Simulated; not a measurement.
# Ba3Cd2Sb4, LDA: a self-consistent calculation at fixed positions

Program: an electronic-structure code (development build), plane waves with its own PAW datasets. The cell is strained, with displaced atoms. It was generated, and needn't be a real material.

## Input

Lengths are in Å, energies in eV and positions fractional. Keys for the starting density, mixing and convergence are left out.

```yaml
crystal:
  lattice:
    - [0.070953, 4.836392, -0.008299]
    - [8.746474, -2.288205, 0.082687]
    - [2.798129, 0.054473, -6.993427]
  atoms:
    - { symbol: Ba, position: [0.132891, 0.275892, 0.415493] }
    - { symbol: Ba, position: [0.849852, 0.717913, 0.590357] }
    - { symbol: Ba, position: [0.990891, 0.996614, 0.993408] }
    - { symbol: Cd, position: [0.322254, 0.671788, 0.962206] }
    - { symbol: Cd, position: [0.664002, 0.335718, 0.029935] }
    - { symbol: Sb, position: [0.225053, 0.422172, 0.806005] }
    - { symbol: Sb, position: [0.779838, 0.587937, 0.177982] }
    - { symbol: Sb, position: [0.521349, 0.995696, 0.681559] }
    - { symbol: Sb, position: [0.526233, 0.999984, 0.323223] }
kpoints:
  mp_grid: { grid: [4, 3, 3], shift: [0.0, 0.5, 0.5] }
magnetization:
  spin_polarized: false
scf:
  occupations: { method: fermi_dirac }
  lower_state_search: "off"
hamiltonian:
  pseudopotentials: { kind: paw }
  xc: lda
basis:
  ecutwfc: 420
```

## Result

- Free energy: -58924.9600 eV per cell, -6547.2178 eV per atom (its zero depends on the PAW datasets)
- Energy extrapolated to zero smearing: -58924.9452 eV per cell
- Valence electrons: 130
- k-points at the start of the run: 19
- Spin: not polarised

Electrons near each atom are the smooth valence density's integral over a sphere (radii in Å: Ba 1.40, Cd 1.40, Sb 1.40). The spheres may overlap, only waves up to 11 Å⁻¹ are summed, and the values aren't ionic charges.

| Atom | Electrons |
|---|---|
| Ba 1 | 7.36 |
| Ba 2 | 7.37 |
| Ba 3 | 7.40 |
| Cd 4 | 18.82 |
| Cd 5 | 18.79 |
| Sb 6 | 13.22 |
| Sb 7 | 13.23 |
| Sb 8 | 13.28 |
| Sb 9 | 13.25 |

Long-wave Fourier components of the smooth valence density, as its integral over the cell times exp(-iG·r), in electrons:

| h k l | d, Å | Re | Im |
|---|---|---|---|
| 0 1 0 | 8.181 | -9.52 | 1.71 |
| 0 0 1 | 7.018 | 29.3 | 2.17 |
| 0 1 1 | 6.652 | -30.6 | 0.51 |
| 1 0 0 | 4.670 | -21.4 | 3.56 |
| 1 -1 0 | 4.604 | -18.8 | 3.26 |
| 0 1 -1 | 4.570 | -24.4 | 1.91 |
| 0 2 1 | 4.272 | -17.8 | 0.99 |
| 1 0 1 | 4.096 | 17.7 | -1.31 |
| 0 2 0 | 4.090 | 12.2 | 0.49 |
| 1 -1 -1 | 4.036 | 15.9 | -3.16 |
| 0 1 2 | 3.756 | -5.34 | 1.35 |
| 1 0 -1 | 3.709 | -25.2 | -0.39 |
| 1 -1 1 | 3.687 | -24.2 | -4.21 |
| 1 1 0 | 3.666 | -6.88 | 3.80 |

This state isn't known to be the ground state.
